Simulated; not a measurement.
# Pt4Hg2Se6, PBE: a self-consistent calculation at fixed positions

Program: an electronic-structure code (development build), plane waves with its own PAW datasets. The cell is a slab in vacuum. It was generated, and needn't be a real material.

## Input

Lengths are in Å, energies in eV and positions fractional. Keys for the starting density, mixing and convergence are left out.

```yaml
crystal:
  lattice:
    - [5.234297, 0.0, 0.0]
    - [-0.012221, -7.66411, 0.0]
    - [0.0, 0.0, 17.253244]
  atoms:
    - { symbol: Pt, position: [0.946198, 0.990179, 0.395578] }
    - { symbol: Pt, position: [0.972657, 0.989987, 0.177114] }
    - { symbol: Pt, position: [0.930013, 0.50077, 0.391959] }
    - { symbol: Pt, position: [0.965439, 0.49906, 0.180725] }
    - { symbol: Hg, position: [0.334134, 0.677067, 0.107182] }
    - { symbol: Hg, position: [0.61554, 0.328163, 0.243496] }
    - { symbol: Se, position: [0.213477, 0.171924, 0.314238] }
    - { symbol: Se, position: [0.214292, 0.635859, 0.311133] }
    - { symbol: Se, position: [0.234372, 0.176991, 0.117144] }
    - { symbol: Se, position: [0.737237, 0.822515, 0.034865] }
    - { symbol: Se, position: [0.721358, 0.820493, 0.233469] }
    - { symbol: Se, position: [0.74028, 0.357092, 0.038158] }
kpoints:
  mp_grid: { grid: [4, 3, 1], shift: [0.5, 0.5, 0.0] }
magnetization:
  spin_polarized: false
scf:
  occupations: { method: fermi_dirac }
  lower_state_search: "off"
hamiltonian:
  pseudopotentials: { kind: paw }
  xc: pbe
basis:
  ecutwfc: 420
```

## Result

- Free energy: -110523.5408 eV per cell, -9210.2951 eV per atom (its zero depends on the PAW datasets)
- Energy extrapolated to zero smearing: -110523.3101 eV per cell
- Valence electrons: 208
- k-points at the start of the run: 6
- Spin: not polarised

Electrons near each atom are the smooth valence density's integral over a sphere (radii in Å: Pt 1.40, Hg 1.40, Se 1.40). The spheres may overlap, only waves up to 11 Å⁻¹ are summed, and the values aren't ionic charges.

| Atom | Electrons |
|---|---|
| Pt 1 | 16.64 |
| Pt 2 | 17.29 |
| Pt 3 | 16.74 |
| Pt 4 | 16.76 |
| Hg 5 | 18.48 |
| Hg 6 | 18.57 |
| Se 7 | 14.79 |
| Se 8 | 14.89 |
| Se 9 | 14.98 |
| Se 10 | 14.63 |
| Se 11 | 15.28 |
| Se 12 | 14.56 |

Long-wave Fourier components of the smooth valence density, as the integral over the cell of the density times exp(-iG·r), in electrons:

| h k l | d, Å | Re | Im |
|---|---|---|---|
| 0 0 1 | 17.253 | 35.6 | -148 |
| 0 0 2 | 8.627 | -35.2 | -23.4 |
| 0 1 0 | 7.664 | -9.43 | 2.21 |
| 0 1 1 | 7.004 | -4.26 | 12.6 |
| 0 1 -1 | 7.004 | -1.24 | -0.96 |
| 0 0 3 | 5.751 | 8.54 | -24.6 |
| 0 1 2 | 5.729 | 7.80 | 7.20 |
| 0 1 -2 | 5.729 | -3.19 | 7.40 |
| 1 0 0 | 5.234 | 39.6 | 14.3 |
| 1 0 1 | 5.009 | -19.4 | -18.1 |
| 1 0 -1 | 5.009 | -19.6 | 40.5 |
| 0 1 3 | 4.600 | 1.36 | -3.01 |
| 0 1 -3 | 4.600 | -13.3 | -0.52 |
| 1 0 2 | 4.475 | -3.79 | 29.8 |

This state isn't known to be the ground state.
